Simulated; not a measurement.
# Mo, r2SCAN +U: a self-consistent calculation at fixed positions

Program: an electronic-structure code (development build), plane waves with its own PAW datasets. The cell is a known structure type with other elements put in, then strained and with its atoms displaced. It was generated, and needn't be a real material.

## Input

Lengths are in Å, energies in eV and positions fractional. Keys for the starting density, mixing and convergence are left out.

```yaml
crystal:
  lattice:
    - [-1.635936, 1.596516, 1.600086]
    - [1.640294, -1.627901, 1.635829]
    - [1.61069, 1.602655, -1.63147]
  atoms:
    - { symbol: Mo, position: [0.943029, 0.0791, 0.070241] }
kpoints:
  mp_grid: { grid: [8, 8, 8], shift: [0.5, 0.5, 0.0] }
magnetization:
  spin_polarized: false
scf:
  occupations: { method: fermi_dirac }
  lower_state_search: "off"
hamiltonian:
  pseudopotentials: { kind: paw }
  xc: r2scan
  hubbard:
    projectors: all-electron-ortho-atomic
    sites: [{ species: Mo, l: d, u_eff: 2.15 }]
basis:
  ecutwfc: 500
```

## Result

- Free energy: -4964.9327 eV per cell, -4964.9327 eV per atom (its zero depends on the PAW datasets)
- Energy extrapolated to zero smearing: -4964.9244 eV per cell
- Valence electrons: 14
- k-points at the start of the run: 256
- Spin: not polarised

Electrons near each atom are the smooth valence density's integral over a sphere (radii in Å: Mo 1.40). The spheres may overlap, only waves up to 11 Å⁻¹ are summed, and the values aren't ionic charges.

| Atom | Electrons |
|---|---|
| Mo 1 | 12.65 |

Eigenvalues of the Hubbard occupation matrices (for one spin):

- Mo 1 4d: 0.40 0.40 0.59 0.60 0.61

Long-wave Fourier components of the smooth valence density, as its integral over the cell times exp(-iG·r), in electrons:

| h k l | d, Å | Re | Im |
|---|---|---|---|
| 1 -1 0 | 2.298 | 3.56 | 4.10 |
| 0 1 -1 | 2.297 | 5.42 | -0.30 |
| 0 1 0 | 2.296 | 4.76 | -2.58 |
| 1 0 -1 | 2.290 | 3.76 | 3.87 |
| 0 0 1 | 2.262 | 4.77 | -2.26 |
| 1 0 0 | 2.253 | 4.92 | 1.84 |
| 1 -1 -1 | 1.625 | 0.73 | 2.59 |
| 1 1 -1 | 1.618 | 2.53 | 0.79 |
| 1 -1 1 | 1.599 | 2.35 | 1.03 |
| 1 -2 0 | 1.335 | 0.33 | 1.48 |
| 0 2 -1 | 1.333 | 1.28 | -0.79 |
| 1 -2 1 | 1.328 | 0.91 | 1.17 |
| 2 -1 -1 | 1.324 | -0.12 | 1.48 |
| 1 1 -2 | 1.323 | 1.09 | 1.00 |

This state isn't known to be the ground state.
